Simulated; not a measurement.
# GeAg2S4Ba, a composed functional: a self-consistent calculation at fixed positions

Program: an electronic-structure code (development build), plane waves with its own PAW datasets. The cell matches entry 7209358 of the Crystallography Open Database, at 1.028 times its volume per atom.

## Input

Lengths are in Å, energies in eV and positions fractional. Keys for the starting density, mixing and convergence are left out.

```yaml
crystal:
  lattice:
    - [-3.44521371, 3.44521371, 4.04514913]
    - [3.44521371, -3.44521371, 4.04514913]
    - [3.44521371, 3.44521371, -4.04514913]
  atoms:
    - { symbol: Ge, position: [0.5, 0.5, 0.0] }
    - { symbol: Ag, position: [0.75, 0.25, 0.5] }
    - { symbol: Ag, position: [0.25, 0.75, 0.5] }
    - { symbol: S, position: [0.5323, 0.5323, 0.3766] }
    - { symbol: S, position: [0.4677, 0.8443, 0.0] }
    - { symbol: S, position: [0.1557, 0.1557, 0.6234] }
    - { symbol: S, position: [0.8443, 0.4677, 0.0] }
    - { symbol: Ba, position: [0.0, 0.0, 0.0] }
kpoints:
  mp_grid: { grid: [4, 4, 4], shift: [0.0, 0.0, 0.0] }
magnetization:
  spin_polarized: false
scf:
  occupations: { method: fermi_dirac, width: 0.0638 }
  lower_state_search: "off"
hamiltonian:
  pseudopotentials: { kind: paw }
  xc: { exchange: pbe, correlation: none }
basis:
  ecutwfc: 420
```

## Result

- Free energy: -28709.2108 eV per cell, -3588.6514 eV per atom (its zero depends on the PAW datasets)
- Energy extrapolated to zero smearing: -28709.2107 eV per cell
- Valence electrons: 86
- k-points at the start of the run: 13
- Spin: not polarised

Electrons near each atom are the smooth valence density's integral over a sphere (radii in Å: Ge 1.40, Ag 1.40, S 1.32, Ba 1.40). The spheres may overlap, only waves up to 11 Å⁻¹ are summed, and the values aren't ionic charges.

| Atom | Electrons |
|---|---|
| Ge 1 | 13.35 |
| Ag 2 | 17.96 |
| Ag 3 | 17.96 |
| S 4 | 5.40 |
| S 5 | 5.40 |
| S 6 | 5.40 |
| S 7 | 5.40 |
| Ba 8 | 7.32 |

Long-wave Fourier components of the smooth valence density, as its integral over the cell times exp(-iG·r), in electrons:

| h k l | d, Å | Re | Im |
|---|---|---|---|
| 0 1 0 | 5.246 | -9.27 | 0.00 |
| 0 1 -1 | 5.246 | -9.27 | 0.00 |
| 1 0 0 | 5.246 | -9.27 | 0.00 |
| 1 0 -1 | 5.246 | -9.27 | 0.00 |
| 0 0 1 | 4.872 | -11.6 | 0.00 |
| 1 -1 0 | 4.872 | -11.6 | 0.00 |
| 1 1 -1 | 4.045 | -19.5 | 0.00 |
| 1 -1 1 | 3.445 | 32.8 | 0.00 |
| 1 -1 -1 | 3.445 | 32.8 | 0.00 |
| 0 2 -1 | 3.112 | 38.7 | 8.97 |
| 1 1 0 | 3.112 | 38.7 | -8.97 |
| 1 1 -2 | 3.112 | 38.7 | -8.97 |
| 2 0 -1 | 3.112 | 38.7 | 8.97 |
| 0 1 1 | 2.880 | -4.71 | 5.44 |

This state isn't known to be the ground state.
